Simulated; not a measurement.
# YGe2Ru2, r2SCAN: a self-consistent calculation at fixed positions

Program: an electronic-structure code (development build), plane waves with its own PAW datasets. The cell is a known structure type with other elements put in, at an estimated volume. It was generated, and needn't be a real material.

## Input

Lengths are in Å, energies in eV and positions fractional. Keys for the starting density, mixing and convergence are left out.

```yaml
crystal:
  lattice:
    - [0.0, 4.09892, 0.0]
    - [4.09892, 0.0, 0.0]
    - [2.04946, 2.04946, -5.098425]
  atoms:
    - { symbol: "Y", position: [0.0, 0.0, 0.0] }
    - { symbol: Ge, position: [0.378, 0.378, 0.244] }
    - { symbol: Ge, position: [0.622, 0.622, 0.756] }
    - { symbol: Ru, position: [0.75, 0.25, 0.5] }
    - { symbol: Ru, position: [0.25, 0.75, 0.5] }
kpoints:
  mp_grid: { grid: [5, 5, 4], shift: [0.5, 0.5, 0.5] }
magnetization:
  spin_polarized: false
scf:
  occupations: { method: fermi_dirac, width: 0.0315 }
  lower_state_search: "off"
hamiltonian:
  pseudopotentials: { kind: paw }
  xc: r2scan
basis:
  ecutwfc: 500
```

## Result

- Free energy: -24250.3256 eV per cell, -4850.0651 eV per atom (its zero depends on the PAW datasets)
- Energy extrapolated to zero smearing: -24250.3199 eV per cell
- Valence electrons: 71
- k-points at the start of the run: 30
- Spin: not polarised

Electrons near each atom are the smooth valence density's integral over a sphere (radii in Å: Y 1.40, Ge 1.40, Ru 1.40). The spheres may overlap, only waves up to 11 Å⁻¹ are summed, and the values aren't ionic charges.

| Atom | Electrons |
|---|---|
| Y 1 | 8.87 |
| Ge 2 | 13.58 |
| Ge 3 | 13.58 |
| Ru 4 | 15.40 |
| Ru 5 | 15.40 |

Long-wave Fourier components of the smooth valence density, as its integral over the cell times exp(-iG·r), in electrons:

| h k l | d, Å | Re | Im |
|---|---|---|---|
| 0 0 1 | 5.098 | -17.7 | 0.00 |
| 0 1 0 | 3.803 | -9.11 | 0.00 |
| 0 1 1 | 3.803 | -9.11 | 0.00 |
| 1 0 0 | 3.803 | -9.11 | 0.00 |
| 1 0 1 | 3.803 | -9.11 | 0.00 |
| 1 1 1 | 2.898 | 5.24 | 0.00 |
| 1 -1 0 | 2.898 | 5.23 | 0.00 |
| 0 1 2 | 2.616 | 16.2 | 0.00 |
| 0 1 -1 | 2.616 | 16.2 | 0.00 |
| 1 0 2 | 2.616 | 16.2 | 0.00 |
| 1 0 -1 | 2.616 | 16.2 | 0.00 |
| 0 0 2 | 2.549 | 2.80 | 0.00 |
| 1 1 0 | 2.520 | 20.9 | 0.00 |
| 1 1 2 | 2.520 | 20.9 | 0.00 |

This state isn't known to be the ground state.
